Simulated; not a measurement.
# Mg3Tm3Si3, PBE: a self-consistent calculation at fixed positions

Program: an electronic-structure code (development build), plane waves with its own PAW datasets. The cell is disordered. It was generated, and needn't be a real material.

## Input

Lengths are in Å, energies in eV and positions fractional. Keys for the starting density, mixing and convergence are left out.

```yaml
crystal:
  lattice:
    - [6.066913, 0.367923, -0.161238]
    - [0.231175, 6.369117, 0.266599]
    - [0.475711, 1.297965, 5.626918]
  atoms:
    - { symbol: Mg, position: [0.501166, 0.914951, 0.891518] }
    - { symbol: Mg, position: [0.384677, 0.468055, 0.274962] }
    - { symbol: Mg, position: [0.690331, 0.189388, 0.101148] }
    - { symbol: Tm, position: [0.331777, 0.905238, 0.408246] }
    - { symbol: Tm, position: [0.124588, 0.284455, 0.794696] }
    - { symbol: Tm, position: [0.99404, 0.756467, 0.971887] }
    - { symbol: Si, position: [0.491328, 0.533387, 0.821912] }
    - { symbol: Si, position: [0.022586, 0.286163, 0.292245] }
    - { symbol: Si, position: [0.731767, 0.427734, 0.521223] }
kpoints:
  mp_grid: { grid: [3, 3, 3], shift: [0.5, 0.0, 0.5] }
magnetization:
  spin_polarized: false
scf:
  occupations: { method: fermi_dirac }
  lower_state_search: "off"
hamiltonian:
  pseudopotentials: { kind: paw }
  xc: pbe
basis:
  ecutwfc: 420
```

## Result

- Free energy: -46412.1570 eV per cell, -5156.9063 eV per atom (its zero depends on the PAW datasets)
- Energy extrapolated to zero smearing: -46411.5831 eV per cell
- Valence electrons: 111
- k-points at the start of the run: 14
- Spin: not polarised

Electrons near each atom are the smooth valence density's integral over a sphere (radii in Å: Mg 1.40, Tm 1.40, Si 1.40). The spheres may overlap, only waves up to 11 Å⁻¹ are summed, and the values aren't ionic charges.

| Atom | Electrons |
|---|---|
| Mg 1 | 9.12 |
| Mg 2 | 9.19 |
| Mg 3 | 9.12 |
| Tm 4 | 20.90 |
| Tm 5 | 20.94 |
| Tm 6 | 20.84 |
| Si 7 | 3.37 |
| Si 8 | 3.39 |
| Si 9 | 3.28 |

Long-wave Fourier components of the smooth valence density, as its integral over the cell times exp(-iG·r), in electrons:

| h k l | d, Å | Re | Im |
|---|---|---|---|
| 0 1 0 | 6.127 | 9.38 | 2.75 |
| 1 0 0 | 6.046 | 5.60 | -26.7 |
| 0 0 1 | 5.578 | 18.8 | 3.69 |
| 0 1 1 | 4.799 | 5.92 | 0.33 |
| 1 1 0 | 4.487 | -7.76 | -6.63 |
| 1 0 1 | 4.197 | 22.6 | 34.7 |
| 1 -1 0 | 4.141 | -12.0 | -1.91 |
| 1 0 -1 | 4.008 | 17.7 | -3.99 |
| 1 1 1 | 3.961 | 0.40 | 7.17 |
| 0 1 -1 | 3.673 | -11.5 | 5.87 |
| 1 -1 -1 | 3.584 | 18.2 | -15.6 |
| 1 1 -1 | 3.164 | -13.1 | 52.2 |
| 1 -1 1 | 3.115 | -6.95 | 8.83 |
| 0 2 0 | 3.064 | -18.9 | 27.8 |

This state isn't known to be the ground state.
